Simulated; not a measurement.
# S6In4Au2Te2, PBE: a self-consistent calculation at fixed positions

Program: an electronic-structure code (development build), plane waves with its own PAW datasets. The cell is a stack of two films. It was generated, and needn't be a real material.

## Input

Lengths are in Å, energies in eV and positions fractional. Keys for the starting density, mixing and convergence are left out.

```yaml
crystal:
  lattice:
    - [4.085547, 0.036194, 0.05667]
    - [2.011425, -3.600606, 0.109023]
    - [0.33294, -0.547383, 24.274689]
  atoms:
    - { symbol: S, position: [0.409276, 0.686574, 0.249206] }
    - { symbol: S, position: [0.054457, 0.337434, 0.609314] }
    - { symbol: S, position: [0.74106, 0.0125, 0.105365] }
    - { symbol: S, position: [0.381273, 0.679677, 0.464025] }
    - { symbol: In, position: [0.406461, 0.673872, 0.058633] }
    - { symbol: In, position: [0.070647, 0.343697, 0.416213] }
    - { symbol: In, position: [0.742162, 0.007896, 0.29461] }
    - { symbol: In, position: [0.398501, 0.676082, 0.655542] }
    - { symbol: S, position: [0.055461, 0.328837, 0.18114] }
    - { symbol: S, position: [0.731812, 0.013571, 0.535905] }
    - { symbol: Au, position: [0.027174, 0.996099, 0.956225] }
    - { symbol: Au, position: [0.030707, 0.97131, 0.823849] }
    - { symbol: Te, position: [0.37189, 0.307643, 0.755692] }
    - { symbol: Te, position: [0.700609, 0.651106, 0.890525] }
kpoints:
  mp_grid: { grid: [5, 5, 1], shift: [0.0, 0.0, 0.0] }
magnetization:
  spin_polarized: false
scf:
  occupations: { method: fermi_dirac }
  lower_state_search: "off"
hamiltonian:
  pseudopotentials: { kind: paw }
  xc: pbe
basis:
  ecutwfc: 420
```

## Result

- Free energy: -68060.1625 eV per cell, -4861.4402 eV per atom (its zero depends on the PAW datasets)
- Energy extrapolated to zero smearing: -68059.9716 eV per cell
- Valence electrons: 158
- k-points at the start of the run: 13
- Spin: not polarised

Electrons near each atom are the smooth valence density's integral over a sphere (radii in Å: S 1.32, In 1.40, Au 1.40, Te 1.40). The spheres may overlap, only waves up to 11 Å⁻¹ are summed, and the values aren't ionic charges.

| Atom | Electrons |
|---|---|
| S 1 | 5.16 |
| S 2 | 5.15 |
| S 3 | 5.14 |
| S 4 | 5.13 |
| In 5 | 11.33 |
| In 6 | 11.32 |
| In 7 | 11.34 |
| In 8 | 11.38 |
| S 9 | 4.93 |
| S 10 | 4.91 |
| Au 11 | 17.76 |
| Au 12 | 17.81 |
| Te 13 | 14.04 |
| Te 14 | 14.03 |

Long-wave Fourier components of the smooth valence density, as its integral over the cell times exp(-iG·r), in electrons:

| h k l | d, Å | Re | Im |
|---|---|---|---|
| 0 0 1 | 24.249 | 20.5 | 23.9 |
| 0 0 2 | 12.125 | -4.13 | 22.5 |
| 0 0 3 | 8.083 | -1.41 | 2.78 |
| 0 0 4 | 6.062 | -2.46 | -0.89 |
| 0 0 5 | 4.850 | -1.07 | -15.3 |
| 0 0 6 | 4.042 | -14.2 | 21.4 |
| 0 1 0 | 3.615 | 13.2 | 8.99 |
| 0 1 1 | 3.600 | 13.1 | 15.7 |
| 1 0 0 | 3.584 | 9.35 | -7.12 |
| 0 1 -1 | 3.553 | 18.0 | 14.3 |
| 1 0 1 | 3.547 | 19.5 | 7.13 |
| 1 0 -1 | 3.545 | -3.90 | 3.71 |
| 1 1 0 | 3.528 | 24.0 | -5.59 |
| 1 1 1 | 3.515 | 23.3 | 4.13 |

This state isn't known to be the ground state.
